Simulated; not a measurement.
# Ba2WNiO6, r2SCAN: a self-consistent calculation at fixed positions

Program: an electronic-structure code (development build), plane waves with its own PAW datasets. The cell is disordered. It was generated, and needn't be a real material.

## Input

Lengths are in Å, energies in eV and positions fractional. Keys for the starting density, mixing and convergence are left out.

```yaml
crystal:
  lattice:
    - [4.666489, 0.073557, 0.724028]
    - [-0.10853, 5.011417, 1.06254]
    - [-0.099399, -0.076221, 6.323048]
  atoms:
    - { symbol: Ba, position: [0.948871, 0.414444, 0.667766] }
    - { symbol: Ba, position: [0.609013, 0.274978, 0.238508] }
    - { symbol: W, position: [0.312669, 0.735161, 0.922117] }
    - { symbol: Ni, position: [0.476052, 0.722453, 0.472678] }
    - { symbol: O, position: [0.679335, 0.012252, 0.921898] }
    - { symbol: O, position: [0.154433, 0.973131, 0.370916] }
    - { symbol: O, position: [0.822243, 0.706108, 0.980112] }
    - { symbol: O, position: [0.425809, 0.249725, 0.841633] }
    - { symbol: O, position: [0.091803, 0.508999, 0.246674] }
    - { symbol: O, position: [0.382044, 0.088885, 0.638451] }
kpoints:
  mp_grid: { grid: [4, 4, 3], shift: [0.0, 0.0, 0.5] }
magnetization:
  spin_polarized: false
scf:
  occupations: { method: fermi_dirac }
  lower_state_search: "off"
hamiltonian:
  pseudopotentials: { kind: paw }
  xc: r2scan
basis:
  ecutwfc: 500
```

## Result

- Free energy: -31570.9694 eV per cell, -3157.0969 eV per atom (its zero depends on the PAW datasets)
- Energy extrapolated to zero smearing: -31570.8417 eV per cell
- Valence electrons: 88
- k-points at the start of the run: 26
- Spin: not polarised

Electrons near each atom are the smooth valence density's integral over a sphere (radii in Å: Ba 1.40, W 1.40, Ni 1.38, O 0.95). The spheres may overlap, only waves up to 11 Å⁻¹ are summed, and the values aren't ionic charges.

| Atom | Electrons |
|---|---|
| Ba 1 | 7.47 |
| Ba 2 | 7.49 |
| W 3 | 11.89 |
| Ni 4 | 17.33 |
| O 5 | 5.56 |
| O 6 | 5.46 |
| O 7 | 5.57 |
| O 8 | 5.54 |
| O 9 | 5.55 |
| O 10 | 5.52 |

Long-wave Fourier components of the smooth valence density, as its integral over the cell times exp(-iG·r), in electrons:

| h k l | d, Å | Re | Im |
|---|---|---|---|
| 0 0 1 | 6.145 | -3.25 | 4.07 |
| 0 1 0 | 5.025 | -1.98 | 14.5 |
| 1 0 0 | 4.678 | -19.4 | -9.98 |
| 0 1 1 | 4.323 | 2.48 | 1.23 |
| 1 0 1 | 3.991 | 8.54 | 1.91 |
| 0 1 -1 | 3.565 | -1.99 | -7.08 |
| 1 0 -1 | 3.501 | 6.45 | 11.8 |
| 1 -1 0 | 3.425 | -13.3 | 5.65 |
| 1 1 0 | 3.422 | -0.77 | -8.37 |
| 1 1 1 | 3.336 | -3.12 | 15.2 |
| 0 0 2 | 3.072 | 10.9 | 15.7 |
| 1 -1 -1 | 3.035 | -3.87 | -5.67 |
| 1 -1 1 | 2.950 | -1.11 | -8.70 |
| 0 1 2 | 2.882 | -7.42 | 30.8 |

This state isn't known to be the ground state.
